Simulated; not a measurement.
# Br8Be4, r2SCAN: a self-consistent calculation at fixed positions

Program: an electronic-structure code (development build), plane waves with its own PAW datasets. The cell is strained, with displaced atoms. It was generated, and needn't be a real material.

## Input

Lengths are in Å, energies in eV and positions fractional. Keys for the starting density, mixing and convergence are left out.

```yaml
crystal:
  lattice:
    - [-2.858848, -5.189879, 8.394618]
    - [5.528643, 0.105889, 0.002942]
    - [2.864706, 5.142559, 2.770558]
  atoms:
    - { symbol: Br, position: [0.427668, 0.117053, 0.649679] }
    - { symbol: Br, position: [0.944339, 0.076579, 0.17075] }
    - { symbol: Br, position: [0.04958, 0.866888, 0.824919] }
    - { symbol: Br, position: [0.541972, 0.884756, 0.281467] }
    - { symbol: Br, position: [0.331278, 0.308572, 0.071977] }
    - { symbol: Br, position: [0.810076, 0.302031, 0.566069] }
    - { symbol: Br, position: [0.19067, 0.679064, 0.432096] }
    - { symbol: Br, position: [0.698873, 0.667997, 0.918278] }
    - { symbol: Be, position: [0.145645, 0.960674, 0.152852] }
    - { symbol: Be, position: [0.643214, 0.020759, 0.632765] }
    - { symbol: Be, position: [0.353465, 0.965483, 0.417599] }
    - { symbol: Be, position: [0.863709, 0.994643, 0.835607] }
kpoints:
  mp_grid: { grid: [2, 4, 3], shift: [0.0, 0.0, 0.5] }
magnetization:
  spin_polarized: false
scf:
  occupations: { method: fermi_dirac }
  lower_state_search: "off"
hamiltonian:
  pseudopotentials: { kind: paw }
  xc: r2scan
basis:
  ecutwfc: 500
```

## Result

- Free energy: -22727.0556 eV per cell, -1893.9213 eV per atom (its zero depends on the PAW datasets)
- Energy extrapolated to zero smearing: -22727.0556 eV per cell
- Valence electrons: 64
- k-points at the start of the run: 14
- Spin: not polarised

Electrons near each atom are the smooth valence density's integral over a sphere (radii in Å: Br 1.40, Be 1.31). The spheres may overlap, only waves up to 11 Å⁻¹ are summed, and the values aren't ionic charges.

| Atom | Electrons |
|---|---|
| Br 1 | 6.21 |
| Br 2 | 6.13 |
| Br 3 | 6.15 |
| Br 4 | 6.08 |
| Br 5 | 6.19 |
| Br 6 | 6.38 |
| Br 7 | 6.42 |
| Br 8 | 6.26 |
| Be 9 | 2.34 |
| Be 10 | 2.19 |
| Be 11 | 2.63 |
| Be 12 | 2.58 |

Long-wave Fourier components of the smooth valence density, as its integral over the cell times exp(-iG·r), in electrons:

| h k l | d, Å | Re | Im |
|---|---|---|---|
| 1 0 0 | 9.829 | -0.26 | -0.54 |
| 0 0 1 | 5.784 | 0.07 | -0.46 |
| 1 0 -1 | 5.098 | 7.99 | -0.10 |
| 1 -1 -1 | 4.939 | 10.9 | -0.97 |
| 2 0 0 | 4.915 | 0.53 | 3.14 |
| 1 0 1 | 4.879 | -1.60 | 2.98 |
| 0 1 1 | 4.849 | 0.46 | 0.22 |
| 0 1 0 | 4.782 | 11.7 | 1.28 |
| 1 -1 0 | 4.768 | 0.41 | -2.42 |
| 2 -1 -1 | 4.077 | 1.58 | 0.23 |
| 1 1 0 | 3.947 | 0.91 | 1.41 |
| 1 1 1 | 3.930 | -4.17 | 0.29 |
| 2 -1 0 | 3.925 | -3.64 | 1.10 |
| 2 0 -1 | 3.842 | 1.72 | 1.39 |

This state isn't known to be the ground state.
